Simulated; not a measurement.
# V4Co4Si4, PBE: a self-consistent calculation at fixed positions

Program: an electronic-structure code (development build), plane waves with its own PAW datasets. The cell matches entry 8102916 of the Crystallography Open Database, at 0.998 times its volume per atom.

## Input

Lengths are in Å, energies in eV and positions fractional. Keys for the starting density, mixing and convergence are left out.

```yaml
crystal:
  lattice:
    - [5.950491, 0.0, 0.0]
    - [0.0, 3.594522, 0.0]
    - [0.0, 0.0, 6.85242]
  atoms:
    - { symbol: V, position: [0.025, 0.25, 0.82161] }
    - { symbol: V, position: [0.475, 0.75, 0.32161] }
    - { symbol: V, position: [0.525, 0.25, 0.67839] }
    - { symbol: V, position: [0.975, 0.75, 0.17839] }
    - { symbol: Co, position: [0.14461, 0.25, 0.4399] }
    - { symbol: Co, position: [0.35539, 0.75, 0.9399] }
    - { symbol: Co, position: [0.64461, 0.25, 0.0601] }
    - { symbol: Co, position: [0.85539, 0.75, 0.5601] }
    - { symbol: Si, position: [0.2666, 0.25, 0.1243] }
    - { symbol: Si, position: [0.2334, 0.75, 0.6243] }
    - { symbol: Si, position: [0.7666, 0.25, 0.3757] }
    - { symbol: Si, position: [0.7334, 0.75, 0.8757] }
kpoints:
  mp_grid: { grid: [3, 5, 3], shift: [0.0, 0.0, 0.0] }
magnetization:
  spin_polarized: false
scf:
  occupations: { method: fermi_dirac }
  lower_state_search: "off"
hamiltonian:
  pseudopotentials: { kind: paw }
  xc: pbe
basis:
  ecutwfc: 420
```

## Result

- Free energy: -34704.7741 eV per cell, -2892.0645 eV per atom (its zero depends on the PAW datasets)
- Energy extrapolated to zero smearing: -34704.6340 eV per cell
- Valence electrons: 136
- k-points at the start of the run: 12
- Spin: not polarised

Electrons near each atom are the smooth valence density's integral over a sphere (radii in Å: V 1.40, Co 1.39, Si 1.40). The spheres may overlap, only waves up to 11 Å⁻¹ are summed, and the values aren't ionic charges.

| Atom | Electrons |
|---|---|
| V 1 | 12.30 |
| V 2 | 12.30 |
| V 3 | 12.30 |
| V 4 | 12.30 |
| Co 5 | 17.34 |
| Co 6 | 17.34 |
| Co 7 | 17.34 |
| Co 8 | 17.34 |
| Si 9 | 4.17 |
| Si 10 | 4.17 |
| Si 11 | 4.17 |
| Si 12 | 4.17 |

Long-wave Fourier components of the smooth valence density, as its integral over the cell times exp(-iG·r), in electrons:

| h k l | d, Å | Re | Im |
|---|---|---|---|
| 1 0 1 | 4.493 | -16.4 | 0.00 |
| 1 0 -1 | 4.493 | -16.4 | 0.00 |
| 0 0 2 | 3.426 | 16.7 | 0.00 |
| 0 1 1 | 3.183 | 8.43 | 0.00 |
| 0 1 -1 | 3.183 | -8.43 | 0.00 |
| 2 0 0 | 2.975 | 14.9 | 0.00 |
| 1 0 2 | 2.969 | 27.0 | 0.00 |
| 1 0 -2 | 2.969 | -27.0 | 0.00 |
| 1 1 1 | 2.807 | 31.0 | 0.00 |
| 1 1 -1 | 2.807 | 31.0 | 0.00 |
| 1 -1 1 | 2.807 | -31.0 | 0.00 |
| 1 -1 -1 | 2.807 | -31.0 | 0.00 |
| 2 0 1 | 2.729 | -8.07 | 0.00 |
| 2 0 -1 | 2.729 | 8.07 | 0.00 |

This state isn't known to be the ground state.
